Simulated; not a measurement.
# Co3S2Sn2, PBE: a self-consistent calculation at fixed positions

Program: an electronic-structure code (development build), plane waves with its own PAW datasets. The cell is disordered. It was generated, and needn't be a real material.

## Input

Lengths are in Å, energies in eV and positions fractional. Keys for the starting density, mixing and convergence are left out.

```yaml
crystal:
  lattice:
    - [4.052203, 0.274676, 0.594353]
    - [-1.04693, 5.491602, -0.59538]
    - [1.147126, 0.377123, 5.420577]
  atoms:
    - { symbol: Co, position: [0.295903, 0.603635, 0.305287] }
    - { symbol: Co, position: [0.76369, 0.335889, 0.271884] }
    - { symbol: Co, position: [0.194331, 0.862913, 0.7239] }
    - { symbol: S, position: [0.134456, 0.203273, 0.495144] }
    - { symbol: S, position: [0.696819, 0.63474, 0.630837] }
    - { symbol: Sn, position: [0.883656, 0.887788, 0.230509] }
    - { symbol: Sn, position: [0.513681, 0.253669, 0.885904] }
kpoints:
  mp_grid: { grid: [5, 3, 4], shift: [0.0, 0.0, 0.5] }
magnetization:
  spin_polarized: false
scf:
  occupations: { method: fermi_dirac }
  lower_state_search: "off"
hamiltonian:
  pseudopotentials: { kind: paw }
  xc: pbe
basis:
  ecutwfc: 420
```

## Result

- Free energy: -29229.0333 eV per cell, -4175.5762 eV per atom (its zero depends on the PAW datasets)
- Energy extrapolated to zero smearing: -29228.8881 eV per cell
- Valence electrons: 91
- k-points at the start of the run: 30
- Spin: not polarised

Electrons near each atom are the smooth valence density's integral over a sphere (radii in Å: Co 1.39, S 1.32, Sn 1.40). The spheres may overlap, only waves up to 11 Å⁻¹ are summed, and the values aren't ionic charges.

| Atom | Electrons |
|---|---|
| Co 1 | 16.65 |
| Co 2 | 16.67 |
| Co 3 | 16.54 |
| S 4 | 5.43 |
| S 5 | 5.43 |
| Sn 6 | 12.41 |
| Sn 7 | 12.24 |

Long-wave Fourier components of the smooth valence density, as its integral over the cell times exp(-iG·r), in electrons:

| h k l | d, Å | Re | Im |
|---|---|---|---|
| 0 1 0 | 5.569 | -3.31 | 2.79 |
| 0 0 1 | 5.200 | -7.33 | -15.0 |
| 0 1 -1 | 3.861 | 8.40 | -25.3 |
| 1 0 0 | 3.820 | 0.77 | -4.62 |
| 1 0 1 | 3.756 | 9.96 | -0.45 |
| 0 1 1 | 3.744 | 0.70 | 9.47 |
| 1 -1 0 | 3.334 | -9.37 | -13.4 |
| 1 -1 1 | 3.330 | 24.5 | -5.97 |
| 1 1 0 | 2.994 | 31.5 | 7.21 |
| 1 1 1 | 2.935 | 4.43 | 0.37 |
| 0 2 0 | 2.784 | -12.8 | 15.3 |
| 1 0 -1 | 2.671 | -20.3 | 9.90 |
| 1 0 2 | 2.606 | -3.93 | -9.11 |
| 0 0 2 | 2.600 | -35.2 | 10.3 |

This state isn't known to be the ground state.
